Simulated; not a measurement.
# InLi2Au, PBE: a self-consistent calculation at fixed positions

Program: an electronic-structure code (development build), plane waves with its own PAW datasets. The cell is strained, with displaced atoms. It was generated, and needn't be a real material.

## Input

Lengths are in Å, energies in eV and positions fractional. Keys for the starting density, mixing and convergence are left out.

```yaml
crystal:
  lattice:
    - [0.012, 3.170254, 3.163356]
    - [3.170396, 0.021242, 3.154114]
    - [3.181384, 3.172, 0.010254]
  atoms:
    - { symbol: In, position: [0.018683, 0.999807, 0.980651] }
    - { symbol: Li, position: [0.277284, 0.261406, 0.226785] }
    - { symbol: Au, position: [0.717596, 0.787388, 0.735478] }
    - { symbol: Li, position: [0.490276, 0.528694, 0.495325] }
kpoints:
  mp_grid: { grid: [5, 5, 5], shift: [0.0, 0.5, 0.5] }
magnetization:
  spin_polarized: false
scf:
  occupations: { method: fermi_dirac }
  lower_state_search: "off"
hamiltonian:
  pseudopotentials: { kind: paw }
  xc: pbe
basis:
  ecutwfc: 420
```

## Result

- Free energy: -19158.2450 eV per cell, -4789.5612 eV per atom (its zero depends on the PAW datasets)
- Energy extrapolated to zero smearing: -19158.2285 eV per cell
- Valence electrons: 38
- k-points at the start of the run: 63
- Spin: not polarised

Electrons near each atom are the smooth valence density's integral over a sphere (radii in Å: In 1.40, Li 1.40, Au 1.40). The spheres may overlap, only waves up to 11 Å⁻¹ are summed, and the values aren't ionic charges.

| Atom | Electrons |
|---|---|
| In 1 | 11.68 |
| Li 2 | 2.85 |
| Au 3 | 17.98 |
| Li 4 | 2.89 |

Long-wave Fourier components of the smooth valence density, as its integral over the cell times exp(-iG·r), in electrons:

| h k l | d, Å | Re | Im |
|---|---|---|---|
| 1 1 1 | 3.667 | 7.77 | -11.3 |
| 0 0 1 | 3.651 | 5.71 | 12.5 |
| 1 0 0 | 3.649 | 3.52 | 10.1 |
| 0 1 0 | 3.634 | 9.73 | 11.5 |
| 0 1 1 | 3.170 | -4.26 | 2.30 |
| 1 0 1 | 3.160 | -3.79 | -3.31 |
| 1 1 0 | 3.154 | -4.31 | -0.30 |
| 1 1 2 | 2.246 | 16.9 | 1.94 |
| 2 1 1 | 2.239 | 16.6 | 1.10 |
| 1 2 1 | 2.236 | 16.7 | -2.09 |
| 1 0 -1 | 2.235 | 16.6 | -0.80 |
| 1 -1 0 | 2.230 | 16.0 | 3.09 |
| 0 1 -1 | 2.225 | 16.3 | -3.96 |
| 1 2 2 | 1.915 | 3.50 | 5.91 |

This state isn't known to be the ground state.
